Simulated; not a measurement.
# Tl4Pb2Hf2Se8, a composed functional: a self-consistent calculation at fixed positions

Program: an electronic-structure code (development build), plane waves with its own PAW datasets. The cell is a known structure type with other elements put in, at an estimated volume, with no exact symmetry. It was generated, and needn't be a real material.

## Input

Lengths are in Å, energies in eV and positions fractional. Keys for the starting density, mixing and convergence are left out.

```yaml
crystal:
  lattice:
    - [0.05827859, 8.20560244, -0.07023172]
    - [7.53924431, -4.04799953, 0.00110232]
    - [2.19421645, 0.06977225, -6.3177849]
  atoms:
    - { symbol: Tl, position: [0.614874, 0.484685, 0.797376] }
    - { symbol: Tl, position: [0.091563, 0.464108, 0.803586] }
    - { symbol: Tl, position: [0.363962, 0.478056, 0.229095] }
    - { symbol: Tl, position: [0.911472, 0.504048, 0.265815] }
    - { symbol: Pb, position: [0.622949, 0.001645, 0.733256] }
    - { symbol: Pb, position: [0.362314, 0.983675, 0.273528] }
    - { symbol: Hf, position: [0.122858, 0.008246, 0.764912] }
    - { symbol: Hf, position: [0.891203, 0.981389, 0.254271] }
    - { symbol: Se, position: [0.17053, 0.200819, 0.998484] }
    - { symbol: Se, position: [0.987544, 0.825492, 0.521613] }
    - { symbol: Se, position: [0.802147, 0.813464, 0.993035] }
    - { symbol: Se, position: [0.969443, 0.204313, 0.467122] }
    - { symbol: Se, position: [0.473718, 0.204236, 0.559352] }
    - { symbol: Se, position: [0.255187, 0.813953, 0.941887] }
    - { symbol: Se, position: [0.565182, 0.806446, 0.458259] }
    - { symbol: Se, position: [0.766153, 0.202942, 0.049577] }
kpoints:
  mp_grid: { grid: [3, 3, 3], shift: [0.0, 0.0, 0.0] }
magnetization:
  spin_polarized: false
scf:
  occupations: { method: methfessel_paxton, width: 0.0211 }
  lower_state_search: "off"
hamiltonian:
  pseudopotentials: { kind: paw }
  xc:
    exchange: { pbe: { weight: 1.0, kappa: 0.928, mu: 0.2452 } }
    correlation: lda
basis:
  ecutwfc: 420
```

## Result

- Free energy: -146324.0203 eV per cell, -9145.2513 eV per atom (its zero depends on the PAW datasets)
- Energy extrapolated to zero smearing: -146324.0203 eV per cell
- Valence electrons: 260
- k-points at the start of the run: 14
- Spin: not polarised

Electrons near each atom are the smooth valence density's integral over a sphere (radii in Å: Tl 1.40, Pb 1.40, Hf 1.40, Se 1.40). The spheres may overlap, only waves up to 11 Å⁻¹ are summed, and the values aren't ionic charges.

| Atom | Electrons |
|---|---|
| Tl 1 | 11.24 |
| Tl 2 | 11.39 |
| Tl 3 | 11.24 |
| Tl 4 | 11.30 |
| Pb 5 | 12.14 |
| Pb 6 | 11.97 |
| Hf 7 | 24.25 |
| Hf 8 | 24.56 |
| Se 9 | 15.53 |
| Se 10 | 15.51 |
| Se 11 | 15.37 |
| Se 12 | 15.31 |
| Se 13 | 15.25 |
| Se 14 | 15.31 |
| Se 15 | 15.27 |
| Se 16 | 15.26 |

Long-wave Fourier components of the smooth valence density, as its integral over the cell times exp(-iG·r), in electrons:

| h k l | d, Å | Re | Im |
|---|---|---|---|
| 0 1 0 | 7.138 | 67.5 | -4.56 |
| 1 0 0 | 7.138 | 36.1 | 4.94 |
| 1 -1 0 | 7.089 | 29.2 | 4.69 |
| 0 0 1 | 6.307 | 6.02 | 1.03 |
| 0 1 1 | 5.773 | -6.33 | 0.33 |
| 1 0 1 | 5.218 | 33.5 | -14.9 |
| 1 -1 -1 | 5.109 | -29.0 | 3.34 |
| 1 -1 1 | 4.396 | 28.0 | 0.31 |
| 1 0 -1 | 4.352 | -9.93 | -2.04 |
| 1 1 0 | 4.131 | 14.1 | -1.54 |
| 1 -2 0 | 4.102 | 14.6 | -10.4 |
| 2 -1 0 | 4.102 | 3.07 | 6.83 |
| 0 1 -1 | 4.099 | -8.04 | -4.05 |
| 1 1 1 | 4.050 | 22.6 | -6.71 |

This state isn't known to be the ground state.
